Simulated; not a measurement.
# SrCl2Ag2, PBE: a self-consistent calculation at fixed positions

Program: an electronic-structure code (development build), plane waves with its own PAW datasets. The cell is a known structure type with other elements put in, at an estimated volume. It was generated, and needn't be a real material.

## Input

Lengths are in Å, energies in eV and positions fractional. Keys for the starting density, mixing and convergence are left out.

```yaml
crystal:
  lattice:
    - [0.0, 4.688098, 0.0]
    - [4.688098, 0.0, 0.0]
    - [2.344049, 2.344049, -5.887729]
  atoms:
    - { symbol: Sr, position: [0.0, 0.0, 0.0] }
    - { symbol: Cl, position: [0.381, 0.381, 0.238] }
    - { symbol: Cl, position: [0.619, 0.619, 0.762] }
    - { symbol: Ag, position: [0.75, 0.25, 0.5] }
    - { symbol: Ag, position: [0.25, 0.75, 0.5] }
kpoints:
  mp_grid: { grid: [4, 4, 3], shift: [0.5, 0.5, 0.5] }
magnetization:
  spin_polarized: false
scf:
  occupations: { method: fermi_dirac }
  lower_state_search: "off"
hamiltonian:
  pseudopotentials: { kind: paw }
  xc: pbe
basis:
  ecutwfc: 420
```

## Result

- Free energy: -20886.4775 eV per cell, -4177.2955 eV per atom (its zero depends on the PAW datasets)
- Energy extrapolated to zero smearing: -20886.4409 eV per cell
- Valence electrons: 62
- k-points at the start of the run: 16
- Spin: not polarised

Electrons near each atom are the smooth valence density's integral over a sphere (radii in Å: Sr 1.40, Cl 1.28, Ag 1.40). The spheres may overlap, only waves up to 11 Å⁻¹ are summed, and the values aren't ionic charges.

| Atom | Electrons |
|---|---|
| Sr 1 | 7.89 |
| Cl 2 | 6.18 |
| Cl 3 | 6.18 |
| Ag 4 | 17.89 |
| Ag 5 | 17.89 |

Long-wave Fourier components of the smooth valence density, as its integral over the cell times exp(-iG·r), in electrons:

| h k l | d, Å | Re | Im |
|---|---|---|---|
| 0 0 1 | 5.888 | -25.4 | 0.00 |
| 0 1 0 | 4.356 | -1.06 | 0.00 |
| 0 1 1 | 4.356 | -1.06 | 0.00 |
| 1 0 0 | 4.356 | -1.06 | 0.00 |
| 1 0 1 | 4.356 | -1.06 | 0.00 |
| 1 1 1 | 3.315 | -13.9 | 0.00 |
| 1 -1 0 | 3.315 | -13.9 | 0.00 |
| 0 1 2 | 3.010 | 8.90 | 0.00 |
| 0 1 -1 | 3.010 | 8.90 | 0.00 |
| 1 0 2 | 3.010 | 8.90 | 0.00 |
| 1 0 -1 | 3.010 | 8.90 | 0.00 |
| 0 0 2 | 2.944 | 22.6 | 0.00 |
| 1 1 0 | 2.889 | 29.5 | 0.00 |
| 1 1 2 | 2.889 | 29.5 | 0.00 |

This state isn't known to be the ground state.
